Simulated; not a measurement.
# Fe2Cd4O4H8, r2SCAN: a self-consistent calculation at fixed positions

Program: an electronic-structure code (development build), plane waves with its own PAW datasets. The cell is a slab in vacuum. It was generated, and needn't be a real material.

## Input

Lengths are in Å, energies in eV and positions fractional. Keys for the starting density, mixing and convergence are left out.

```yaml
crystal:
  lattice:
    - [5.48819, 0.0, 0.0]
    - [-0.693588, -5.345299, 0.0]
    - [0.0, 0.0, 23.9317996]
  atoms:
    - { symbol: Fe, position: [0.086912, 0.045015, 0.49250502], spin: 4.0 }
    - { symbol: Fe, position: [0.17675, 0.094973, 0.64434611], spin: 4.0 }
    - { symbol: Cd, position: [0.27103, 0.253501, 0.40837691] }
    - { symbol: Cd, position: [0.365008, 0.308085, 0.55999772] }
    - { symbol: Cd, position: [0.80319, 0.788466, 0.42513587] }
    - { symbol: Cd, position: [0.896421, 0.837883, 0.57828814] }
    - { symbol: O, position: [0.842668, 0.289353, 0.49354706] }
    - { symbol: O, position: [0.924768, 0.335975, 0.64442465] }
    - { symbol: O, position: [0.32948, 0.802163, 0.49350588] }
    - { symbol: O, position: [0.416583, 0.847481, 0.64482404] }
    - { symbol: H, position: [0.848841, 0.46381, 0.47717312] }
    - { symbol: H, position: [0.935075, 0.507489, 0.62873934] }
    - { symbol: H, position: [0.582976, 0.226789, 0.35517597] }
    - { symbol: H, position: [0.668505, 0.276242, 0.50673835] }
    - { symbol: H, position: [0.236889, 0.582565, 0.35559834] }
    - { symbol: H, position: [0.322699, 0.628399, 0.50756778] }
    - { symbol: H, position: [0.497342, 0.807693, 0.47857912] }
    - { symbol: H, position: [0.592244, 0.862861, 0.63028517] }
kpoints:
  mp_grid: { grid: [4, 4, 1], shift: [0.5, 0.0, 0.0] }
magnetization:
  spin_polarized: true
scf:
  occupations: { method: fermi_dirac }
hamiltonian:
  pseudopotentials: { kind: paw }
  xc: r2scan
efield:
  axis: 3
  dipole_correction: true
  amplitude: 0.09
basis:
  ecutwfc: 500
```

## Result

- Free energy: -44435.3516 eV per cell, -2468.6306 eV per atom (its zero depends on the PAW datasets)
- Energy extrapolated to zero smearing: -44435.3108 eV per cell
- Valence electrons: 144
- k-points at the start of the run: 8
- Spin: collinear
- Total spin moment of the cell: about 6.0 μB

Electrons near each atom are the smooth valence density's integral over a sphere (radii in Å: Fe 1.40, Cd 1.40, O 0.95, H 0.66). The spheres may overlap, only waves up to 11 Å⁻¹ are summed, and the values aren't ionic charges. The spin moments are the program's own, from other spheres that don't overlap.

| Atom | Electrons | Spin moment, μB |
|---|---|---|
| Fe 1 | 15.81 | 2.52 |
| Fe 2 | 15.36 | 3.00 |
| Cd 3 | 18.66 | -0.01 |
| Cd 4 | 18.83 | 0.01 |
| Cd 5 | 18.69 | 0.01 |
| Cd 6 | 18.83 | 0.01 |
| O 7 | 5.97 | 0.01 |
| O 8 | 5.74 | 0.04 |
| O 9 | 6.01 | 0.01 |
| O 10 | 5.72 | 0.04 |
| H 11 | 0.95 | 0.00 |
| H 12 | 1.00 | 0.00 |
| H 13 | 0.53 | -0.08 |
| H 14 | 0.99 | 0.00 |
| H 15 | 0.52 | -0.08 |
| H 16 | 1.01 | 0.00 |
| H 17 | 1.03 | 0.00 |
| H 18 | 0.95 | 0.00 |

Long-wave Fourier components of the smooth valence density, as its integral over the cell times exp(-iG·r), in electrons:

| h k l | d, Å | Re | Im |
|---|---|---|---|
| 0 0 1 | 23.932 | -122 | 17.2 |
| 0 0 2 | 11.966 | 67.8 | -19.8 |
| 0 0 3 | 7.977 | -11.9 | 5.83 |
| 0 0 4 | 5.983 | -20.8 | 12.4 |
| 1 0 0 | 5.443 | 22.8 | -22.9 |
| 0 1 0 | 5.345 | 30.4 | -13.7 |
| 1 0 1 | 5.307 | -12.8 | 23.3 |
| 1 0 -1 | 5.307 | -26.2 | 11.4 |
| 0 1 1 | 5.217 | -22.5 | 19.5 |
| 0 1 -1 | 5.217 | -27.6 | 0.84 |
| 1 0 2 | 4.954 | 3.49 | -11.7 |
| 1 0 -2 | 4.954 | 19.9 | 1.93 |
| 0 1 2 | 4.880 | 9.75 | -13.3 |
| 0 1 -2 | 4.880 | 15.9 | 8.30 |

This state isn't known to be the ground state.
